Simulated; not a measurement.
# SnCrK2Se4, a composed functional: a self-consistent calculation at fixed positions

Program: an electronic-structure code (development build), plane waves with its own PAW datasets. The cell is a known structure type with other elements put in, then strained and with its atoms displaced. It was generated, and needn't be a real material.

## Input

Lengths are in Å, energies in eV and positions fractional. Keys for the starting density, mixing and convergence are left out.

```yaml
crystal:
  lattice:
    - [-3.89167, 3.787955, 3.265466]
    - [3.889541, -3.961058, 3.463953]
    - [3.86099, 3.930377, -3.466426]
  atoms:
    - { symbol: Sn, position: [0.483756, 0.48453, 0.988819] }
    - { symbol: Cr, position: [0.015219, 0.022439, 0.031275] }
    - { symbol: K, position: [0.487582, 0.994705, 0.493876] }
    - { symbol: K, position: [0.994646, 0.520526, 0.506009] }
    - { symbol: Se, position: [0.56156, 0.552463, 0.663626] }
    - { symbol: Se, position: [0.398615, 0.065294, 0.983116] }
    - { symbol: Se, position: [0.891885, 0.893527, 0.336551] }
    - { symbol: Se, position: [0.110221, 0.443285, 0.992469] }
kpoints:
  mp_grid: { grid: [4, 4, 4], shift: [0.0, 0.5, 0.0] }
magnetization:
  spin_polarized: false
scf:
  occupations: { method: fermi_dirac, width: 0.0292 }
  lower_state_search: "off"
hamiltonian:
  pseudopotentials: { kind: paw }
  xc: { exchange: b88, correlation: lda }
basis:
  ecutwfc: 420
```

## Result

- Free energy: -34712.9660 eV per cell, -4339.1207 eV per atom (its zero depends on the PAW datasets)
- Energy extrapolated to zero smearing: -34712.9633 eV per cell
- Valence electrons: 110
- k-points at the start of the run: 32
- Spin: not polarised

Electrons near each atom are the smooth valence density's integral over a sphere (radii in Å: Sn 1.40, Cr 1.40, K 1.40, Se 1.40). The spheres may overlap, only waves up to 11 Å⁻¹ are summed, and the values aren't ionic charges.

| Atom | Electrons |
|---|---|
| Sn 1 | 12.68 |
| Cr 2 | 13.10 |
| K 3 | 7.89 |
| K 4 | 7.90 |
| Se 5 | 15.17 |
| Se 6 | 15.19 |
| Se 7 | 15.21 |
| Se 8 | 15.31 |

Long-wave Fourier components of the smooth valence density, as its integral over the cell times exp(-iG·r), in electrons:

| h k l | d, Å | Re | Im |
|---|---|---|---|
| 1 -1 0 | 5.488 | 23.4 | -1.55 |
| 0 0 1 | 5.444 | 22.4 | 0.61 |
| 0 1 -1 | 5.202 | -2.82 | 2.50 |
| 1 0 -1 | 5.081 | -2.88 | -2.73 |
| 0 1 0 | 5.076 | -1.73 | 1.12 |
| 1 0 0 | 4.942 | -1.65 | -5.69 |
| 1 -1 -1 | 3.875 | 5.42 | 4.52 |
| 1 -1 1 | 3.855 | 8.37 | -0.23 |
| 1 1 -1 | 3.361 | -15.0 | -3.54 |
| 1 -2 1 | 3.138 | 1.35 | -35.2 |
| 0 1 -2 | 3.123 | 3.02 | -28.9 |
| 1 -2 0 | 3.115 | -0.46 | -28.3 |
| 1 0 -2 | 3.101 | 1.78 | -31.1 |
| 2 -1 -1 | 3.058 | 2.15 | 33.7 |

This state isn't known to be the ground state.
